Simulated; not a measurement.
# Mg2Si2O6, r2SCAN0: a self-consistent calculation at fixed positions

Program: an electronic-structure code (development build), plane waves with its own PAW datasets. The cell is a known structure type with other elements put in, at an estimated volume. It was generated, and needn't be a real material.

## Input

Lengths are in Å, energies in eV and positions fractional. Keys for the starting density, mixing and convergence are left out.

```yaml
crystal:
  lattice:
    - [2.446743, 4.237883, 0.0]
    - [-2.446743, 4.237883, 0.0]
    - [-2.446743, 1.412624, 4.540164]
  atoms:
    - { symbol: Mg, position: [0.359, 0.282, 0.077] }
    - { symbol: Mg, position: [0.641, 0.718, 0.923] }
    - { symbol: Si, position: [0.15363, 0.69274, 0.46089] }
    - { symbol: Si, position: [0.84637, 0.30726, 0.53911] }
    - { symbol: O, position: [0.5606, 0.2231, 0.7308] }
    - { symbol: O, position: [0.2163, 0.8298, 0.7308] }
    - { symbol: O, position: [0.9539, 0.4855, 0.7308] }
    - { symbol: O, position: [0.4394, 0.7769, 0.2692] }
    - { symbol: O, position: [0.7837, 0.1702, 0.2692] }
    - { symbol: O, position: [0.0461, 0.5145, 0.2692] }
kpoints:
  mp_grid: { grid: [3, 3, 2], shift: [0, 0, 0] }
magnetization:
  spin_polarized: false
scf:
  occupations: { method: fermi_dirac }
hamiltonian:
  pseudopotentials: { kind: paw }
  xc: r2scan0
basis:
  ecutwfc: 500
```

## Result

The hybrid ran on the mesh above. Its free energy and density were then corrected to a 5×5×4 mesh, by adding the change that an r2SCAN run showed between the two meshes.

- Free energy: -8552.6182 eV per cell, -855.2618 eV per atom (its zero depends on the PAW datasets)
- Valence electrons: 64
- k-points at the start of the run: 10
- Spin: not polarised

Electrons near each atom are the smooth valence density's integral over a sphere (radii in Å: Mg 1.40, Si 1.40, O 0.95). The spheres may overlap, only waves up to 11 Å⁻¹ are summed, and the values aren't ionic charges.

| Atom | Electrons |
|---|---|
| Mg 1 | 9.73 |
| Mg 2 | 9.73 |
| Si 3 | 5.04 |
| Si 4 | 5.04 |
| O 5 | 5.88 |
| O 6 | 5.88 |
| O 7 | 5.88 |
| O 8 | 5.88 |
| O 9 | 5.88 |
| O 10 | 5.88 |

Long-wave Fourier components of the smooth valence density, as its integral over the cell times exp(-iG·r), in electrons:

| h k l | d, Å | Re | Im |
|---|---|---|---|
| 0 0 1 | 4.540 | 6.82 | 0.00 |
| 1 1 0 | 4.046 | -5.64 | 0.00 |
| 0 1 1 | 4.046 | -5.64 | 0.00 |
| 1 0 0 | 4.046 | -5.64 | 0.00 |
| 1 1 1 | 3.598 | -7.43 | 0.00 |
| 0 1 0 | 3.598 | -7.43 | 0.00 |
| 1 0 -1 | 3.598 | -7.43 | 0.00 |
| 1 1 -1 | 2.654 | -10.7 | 0.00 |
| 0 1 2 | 2.654 | -10.7 | 0.00 |
| 1 0 1 | 2.654 | -10.7 | 0.00 |
| 1 2 1 | 2.447 | 2.59 | 0.00 |
| 2 1 0 | 2.447 | 2.59 | 0.00 |
| 1 -1 -1 | 2.447 | 2.59 | 0.00 |
| 0 1 -1 | 2.292 | 2.42 | 0.00 |

This state isn't known to be the ground state.
